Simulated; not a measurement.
# Cu4Dy4, r2SCAN: a self-consistent calculation at fixed positions

Program: an electronic-structure code (development build), plane waves with its own PAW datasets. The cell is strained, with displaced atoms. It was generated, and needn't be a real material.

## Input

Lengths are in Å, energies in eV and positions fractional. Keys for the starting density, mixing and convergence are left out.

```yaml
crystal:
  lattice:
    - [3.494979, 0.005988, -3.498858]
    - [-0.002166, 6.988947, -0.014142]
    - [3.487525, -0.008154, 3.491404]
  atoms:
    - { symbol: Cu, position: [0.970519, 0.024009, 0.029173] }
    - { symbol: Cu, position: [0.928083, 0.486762, 0.951372] }
    - { symbol: Cu, position: [0.474184, 0.966689, 0.489125] }
    - { symbol: Cu, position: [0.511033, 0.500246, 0.439658] }
    - { symbol: Dy, position: [0.049905, 0.240002, 0.479202] }
    - { symbol: Dy, position: [0.952617, 0.726092, 0.492391] }
    - { symbol: Dy, position: [0.484035, 0.217246, 0.979698] }
    - { symbol: Dy, position: [0.5703, 0.771458, 0.023041] }
kpoints:
  mp_grid: { grid: [4, 3, 4], shift: [0.0, 0.5, 0.5] }
magnetization:
  spin_polarized: false
scf:
  occupations: { method: fermi_dirac }
  lower_state_search: standard
hamiltonian:
  pseudopotentials: { kind: paw }
  xc: r2scan
basis:
  ecutwfc: 500
```

## Result

- Free energy: -68978.9056 eV per cell, -8622.3632 eV per atom (its zero depends on the PAW datasets)
- Energy extrapolated to zero smearing: -68978.3195 eV per cell
- Valence electrons: 156
- k-points at the start of the run: 24
- Spin: not polarised

Electrons near each atom are the smooth valence density's integral over a sphere (radii in Å: Cu 1.40, Dy 1.40). The spheres may overlap, only waves up to 11 Å⁻¹ are summed, and the values aren't ionic charges.

| Atom | Electrons |
|---|---|
| Cu 1 | 18.60 |
| Cu 2 | 18.51 |
| Cu 3 | 18.54 |
| Cu 4 | 18.48 |
| Dy 5 | 17.88 |
| Dy 6 | 17.90 |
| Dy 7 | 17.87 |
| Dy 8 | 18.01 |

Long-wave Fourier components of the smooth valence density, as its integral over the cell times exp(-iG·r), in electrons:

| h k l | d, Å | Re | Im |
|---|---|---|---|
| 0 1 0 | 6.989 | 4.01 | -0.36 |
| 1 0 0 | 4.945 | -1.62 | 14.2 |
| 0 0 1 | 4.935 | 0.05 | -8.71 |
| 1 1 0 | 4.042 | -19.6 | -14.1 |
| 0 1 -1 | 4.037 | 2.96 | -4.12 |
| 1 -1 0 | 4.032 | 10.9 | -2.34 |
| 0 1 1 | 4.025 | 8.91 | -9.75 |
| 1 0 -1 | 3.495 | 6.20 | 9.57 |
| 0 2 0 | 3.494 | 6.76 | -3.53 |
| 1 0 1 | 3.491 | 4.97 | 21.4 |
| 1 1 -1 | 3.131 | 2.95 | 11.9 |
| 1 -1 1 | 3.124 | 4.06 | -12.5 |
| 1 1 1 | 3.123 | -2.20 | -7.94 |
| 1 -1 -1 | 3.121 | -9.06 | 12.9 |

This state isn't known to be the ground state.
